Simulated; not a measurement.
# Sn2S2Co3, a composed functional: a self-consistent calculation at fixed positions

Program: an electronic-structure code (development build), plane waves with its own PAW datasets. The cell is a known structure type with other elements put in, at an estimated volume. It was generated, and needn't be a real material.

## Input

Lengths are in Å, energies in eV and positions fractional. Keys for the starting density, mixing and convergence are left out.

```yaml
crystal:
  lattice:
    - [5.394337, 0.0, 0.0]
    - [2.641538, 4.703315, 0.0]
    - [2.641538, 1.546061, 4.441943]
  atoms:
    - { symbol: Sn, position: [0.5, 0.5, 0.5] }
    - { symbol: S, position: [0.215, 0.215, 0.215] }
    - { symbol: S, position: [0.785, 0.785, 0.785] }
    - { symbol: Sn, position: [0.0, 0.0, 0.0] }
    - { symbol: Co, position: [0.0, 0.5, 0.5] }
    - { symbol: Co, position: [0.5, 0.0, 0.5] }
    - { symbol: Co, position: [0.5, 0.5, 0.0] }
kpoints:
  mp_grid: { grid: [4, 4, 4], shift: [0.0, 0.0, 0.0] }
magnetization:
  spin_polarized: false
scf:
  occupations: { method: tetrahedron }
  lower_state_search: "off"
hamiltonian:
  pseudopotentials: { kind: paw }
  xc: { exchange: { rpbe: 0.54, rpw86: 0.46 }, correlation: vwn5 }
basis:
  ecutwfc: 420
```

## Result

- Free energy: -29584.2970 eV per cell, -4226.3281 eV per atom (its zero depends on the PAW datasets)
- Valence electrons: 91
- k-points at the start of the run: 13
- Spin: not polarised

Electrons near each atom are the smooth valence density's integral over a sphere (radii in Å: Sn 1.40, S 1.32, Co 1.39). The spheres may overlap, only waves up to 11 Å⁻¹ are summed, and the values aren't ionic charges.

| Atom | Electrons |
|---|---|
| Sn 1 | 12.32 |
| S 2 | 5.60 |
| S 3 | 5.60 |
| Sn 4 | 12.30 |
| Co 5 | 17.07 |
| Co 6 | 17.07 |
| Co 7 | 17.07 |

Long-wave Fourier components of the smooth valence density, as its integral over the cell times exp(-iG·r), in electrons:

| h k l | d, Å | Re | Im |
|---|---|---|---|
| 0 0 1 | 4.442 | -12.9 | 0.00 |
| 1 0 0 | 4.442 | -12.9 | 0.00 |
| 0 1 0 | 4.442 | -12.9 | 0.00 |
| 1 1 1 | 4.382 | 39.0 | 0.00 |
| 0 1 1 | 3.834 | -1.13 | 0.00 |
| 1 0 1 | 3.834 | -1.13 | 0.00 |
| 1 1 0 | 3.834 | -1.13 | 0.00 |
| 1 0 -1 | 2.725 | 7.28 | 0.00 |
| 0 1 -1 | 2.725 | 7.28 | 0.00 |
| 1 -1 0 | 2.725 | 7.28 | 0.00 |
| 2 1 1 | 2.697 | 5.57 | 0.00 |
| 1 1 2 | 2.697 | 5.57 | 0.00 |
| 1 2 1 | 2.697 | 5.57 | 0.00 |
| 1 1 -1 | 2.323 | 33.1 | 0.00 |

This state isn't known to be the ground state.
